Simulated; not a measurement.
# MnK2NO6, r2SCAN: a self-consistent calculation at fixed positions

Program: an electronic-structure code (development build), plane waves with its own PAW datasets. The cell is a known structure type with other elements put in, at an estimated volume. It was generated, and needn't be a real material.

## Input

Lengths are in Å, energies in eV and positions fractional. Keys for the starting density, mixing and convergence are left out.

```yaml
crystal:
  lattice:
    - [2.794774, 1.61356, 4.562346]
    - [-2.794774, 1.61356, 4.562346]
    - [0.0, -3.22713, 4.562346]
  atoms:
    - { symbol: Mn, position: [0.0, 0.0, 0.0] }
    - { symbol: K, position: [0.25004, 0.25004, 0.25004] }
    - { symbol: K, position: [0.74996, 0.74996, 0.74996] }
    - { symbol: "N", position: [0.5, 0.5, 0.5] }
    - { symbol: O, position: [0.7347, 0.7347, 0.2654] }
    - { symbol: O, position: [0.2654, 0.7347, 0.7347] }
    - { symbol: O, position: [0.7347, 0.2654, 0.7347] }
    - { symbol: O, position: [0.7346, 0.2653, 0.2653] }
    - { symbol: O, position: [0.2653, 0.2653, 0.7346] }
    - { symbol: O, position: [0.2653, 0.7346, 0.2653] }
kpoints:
  mp_grid: { grid: [4, 4, 4], shift: [0.0, 0.0, 0.0] }
magnetization:
  spin_polarized: false
scf:
  occupations: { method: fermi_dirac, width: 0.0222 }
  lower_state_search: "off"
hamiltonian:
  pseudopotentials: { kind: paw }
  xc: r2scan
basis:
  ecutwfc: 500
```

## Result

- Free energy: -10767.9493 eV per cell, -1076.7949 eV per atom (its zero depends on the PAW datasets)
- Energy extrapolated to zero smearing: -10767.9396 eV per cell
- Valence electrons: 74
- k-points at the start of the run: 13
- Spin: not polarised

Electrons near each atom are the smooth valence density's integral over a sphere (radii in Å: Mn 1.40, K 1.40, N 1.02, O 0.95). The spheres may overlap, only waves up to 11 Å⁻¹ are summed, and the values aren't ionic charges.

| Atom | Electrons |
|---|---|
| Mn 1 | 14.30 |
| K 2 | 7.91 |
| K 3 | 7.91 |
| N 4 | 4.19 |
| O 5 | 5.42 |
| O 6 | 5.42 |
| O 7 | 5.42 |
| O 8 | 5.42 |
| O 9 | 5.42 |
| O 10 | 5.42 |

Long-wave Fourier components of the smooth valence density, as its integral over the cell times exp(-iG·r), in electrons:

| h k l | d, Å | Re | Im |
|---|---|---|---|
| 0 0 1 | 4.564 | 5.35 | 0.00 |
| 0 1 0 | 4.564 | 5.35 | 0.00 |
| 1 0 0 | 4.564 | 5.35 | 0.00 |
| 1 1 1 | 4.562 | 5.39 | 0.00 |
| 0 1 1 | 3.952 | 12.9 | 0.00 |
| 1 0 1 | 3.952 | 12.9 | 0.00 |
| 1 1 0 | 3.952 | 12.9 | 0.00 |
| 1 -1 0 | 2.795 | 13.8 | 0.00 |
| 0 1 -1 | 2.795 | 13.8 | 0.00 |
| 1 0 -1 | 2.795 | 13.8 | 0.00 |
| 1 1 2 | 2.794 | 13.8 | 0.00 |
| 1 2 1 | 2.794 | 13.8 | 0.00 |
| 2 1 1 | 2.794 | 13.8 | 0.00 |
| 1 -1 1 | 2.383 | 7.02 | 0.00 |

This state isn't known to be the ground state.
